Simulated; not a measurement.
# La4Re2Zn10, r2SCAN: a self-consistent calculation at fixed positions

Program: an electronic-structure code (development build), plane waves with its own PAW datasets. The cell is a known structure type with other elements put in, at an estimated volume. It was generated, and needn't be a real material.

## Input

Lengths are in Å, energies in eV and positions fractional. Keys for the starting density, mixing and convergence are left out.

```yaml
crystal:
  lattice:
    - [4.375706, 0.0, 0.0]
    - [2.187853, -8.087274, 0.0]
    - [0.0, 0.0, -8.811067]
  atoms:
    - { symbol: La, position: [0.7941, 0.4118, 0.75] }
    - { symbol: La, position: [0.2059, 0.5882, 0.25] }
    - { symbol: La, position: [0.0, 0.0, 0.0] }
    - { symbol: La, position: [0.0, 0.0, 0.5] }
    - { symbol: Re, position: [0.44414, 0.11172, 0.75] }
    - { symbol: Re, position: [0.55586, 0.88828, 0.25] }
    - { symbol: Zn, position: [0.18537, 0.62926, 0.89151] }
    - { symbol: Zn, position: [0.81463, 0.37074, 0.39151] }
    - { symbol: Zn, position: [0.81463, 0.37074, 0.10849] }
    - { symbol: Zn, position: [0.18537, 0.62926, 0.60849] }
    - { symbol: Zn, position: [0.34295, 0.3141, 0.98612] }
    - { symbol: Zn, position: [0.65705, 0.6859, 0.48612] }
    - { symbol: Zn, position: [0.65705, 0.6859, 0.01388] }
    - { symbol: Zn, position: [0.34295, 0.3141, 0.51388] }
    - { symbol: Zn, position: [0.60411, 0.79178, 0.75] }
    - { symbol: Zn, position: [0.39589, 0.20822, 0.25] }
kpoints:
  mp_grid: { grid: [4, 3, 2], shift: [0.5, 0.5, 0.5] }
magnetization:
  spin_polarized: false
scf:
  occupations: { method: fermi_dirac, width: 0.0455 }
  lower_state_search: "off"
hamiltonian:
  pseudopotentials: { kind: paw }
  xc: r2scan
basis:
  ecutwfc: 500
```

## Result

- Free energy: -80077.4745 eV per cell, -5004.8422 eV per atom (its zero depends on the PAW datasets)
- Energy extrapolated to zero smearing: -80077.4335 eV per cell
- Valence electrons: 194
- k-points at the start of the run: 6
- Spin: not polarised

Electrons near each atom are the smooth valence density's integral over a sphere (radii in Å: La 1.40, Re 1.40, Zn 1.40). The spheres may overlap, only waves up to 11 Å⁻¹ are summed, and the values aren't ionic charges.

| Atom | Electrons |
|---|---|
| La 1 | 8.36 |
| La 2 | 8.36 |
| La 3 | 8.21 |
| La 4 | 8.21 |
| Re 5 | 13.54 |
| Re 6 | 13.54 |
| Zn 7 | 11.52 |
| Zn 8 | 11.52 |
| Zn 9 | 11.52 |
| Zn 10 | 11.52 |
| Zn 11 | 11.59 |
| Zn 12 | 11.59 |
| Zn 13 | 11.59 |
| Zn 14 | 11.59 |
| Zn 15 | 11.45 |
| Zn 16 | 11.45 |

Long-wave Fourier components of the smooth valence density, as its integral over the cell times exp(-iG·r), in electrons:

| h k l | d, Å | Re | Im |
|---|---|---|---|
| 0 1 0 | 8.087 | -19.3 | 0.00 |
| 0 1 1 | 5.958 | -11.9 | 0.00 |
| 0 1 -1 | 5.958 | 11.9 | 0.00 |
| 0 0 2 | 4.405 | 4.96 | 0.00 |
| 1 0 0 | 4.224 | -26.5 | 0.00 |
| 1 1 0 | 4.224 | -26.5 | 0.00 |
| 0 2 0 | 4.044 | -24.8 | 0.00 |
| 0 1 2 | 3.869 | -19.8 | 0.00 |
| 0 1 -2 | 3.869 | -19.8 | 0.00 |
| 1 0 1 | 3.809 | 9.39 | 0.00 |
| 1 0 -1 | 3.809 | -9.39 | 0.00 |
| 1 1 1 | 3.809 | -9.39 | 0.00 |
| 1 1 -1 | 3.809 | 9.39 | 0.00 |
| 0 2 1 | 3.675 | 21.9 | 0.00 |

This state isn't known to be the ground state.
